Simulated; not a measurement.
# As2Li2K2, LDA: a self-consistent calculation at fixed positions

Program: an electronic-structure code (development build), plane waves with its own PAW datasets. The cell is a known structure type with other elements put in, at an estimated volume. It was generated, and needn't be a real material.

## Input

Lengths are in Å, energies in eV and positions fractional. Keys for the starting density, mixing and convergence are left out.

```yaml
crystal:
  lattice:
    - [4.614034, 0.0, 0.0]
    - [0.0, 4.614034, 0.0]
    - [0.0, 0.0, 7.358236]
  atoms:
    - { symbol: As, position: [0.25, 0.25, 0.2056] }
    - { symbol: As, position: [0.75, 0.75, 0.7944] }
    - { symbol: Li, position: [0.75, 0.25, 0.0] }
    - { symbol: Li, position: [0.25, 0.75, 0.0] }
    - { symbol: K, position: [0.25, 0.25, 0.67] }
    - { symbol: K, position: [0.75, 0.75, 0.33] }
kpoints:
  mp_grid: { grid: [4, 4, 3], shift: [0.5, 0.5, 0.0] }
magnetization:
  spin_polarized: false
scf:
  occupations: { method: methfessel_paxton, width: 0.2583 }
  lower_state_search: "off"
hamiltonian:
  pseudopotentials: { kind: paw }
  xc: lda
basis:
  ecutwfc: 420
```

## Result

- Free energy: -12945.3542 eV per cell, -2157.5590 eV per atom (its zero depends on the PAW datasets)
- Energy extrapolated to zero smearing: -12945.3444 eV per cell
- Valence electrons: 54
- k-points at the start of the run: 6
- Spin: not polarised

Electrons near each atom are the smooth valence density's integral over a sphere (radii in Å: As 1.40, Li 1.40, K 1.40). The spheres may overlap, only waves up to 11 Å⁻¹ are summed, and the values aren't ionic charges.

| Atom | Electrons |
|---|---|
| As 1 | 13.87 |
| As 2 | 13.87 |
| Li 3 | 2.65 |
| Li 4 | 2.65 |
| K 5 | 7.85 |
| K 6 | 7.85 |

Long-wave Fourier components of the smooth valence density, as its integral over the cell times exp(-iG·r), in electrons:

| h k l | d, Å | Re | Im |
|---|---|---|---|
| 0 0 1 | 7.358 | 5.45 | 0.00 |
| 0 1 1 | 3.909 | -11.8 | 0.00 |
| 0 1 -1 | 3.909 | 11.8 | 0.00 |
| 1 0 1 | 3.909 | -11.8 | 0.00 |
| 1 0 -1 | 3.909 | 11.8 | 0.00 |
| 0 0 2 | 3.679 | -21.6 | 0.00 |
| 1 1 0 | 3.263 | -28.2 | 0.00 |
| 1 -1 0 | 3.263 | 28.2 | 0.00 |
| 1 1 1 | 2.983 | 3.01 | 0.00 |
| 1 1 -1 | 2.983 | 3.01 | 0.00 |
| 1 -1 1 | 2.983 | -3.01 | 0.00 |
| 1 -1 -1 | 2.983 | -3.01 | 0.00 |
| 0 1 2 | 2.877 | -18.5 | 0.00 |
| 0 1 -2 | 2.877 | 18.5 | 0.00 |

This state isn't known to be the ground state.
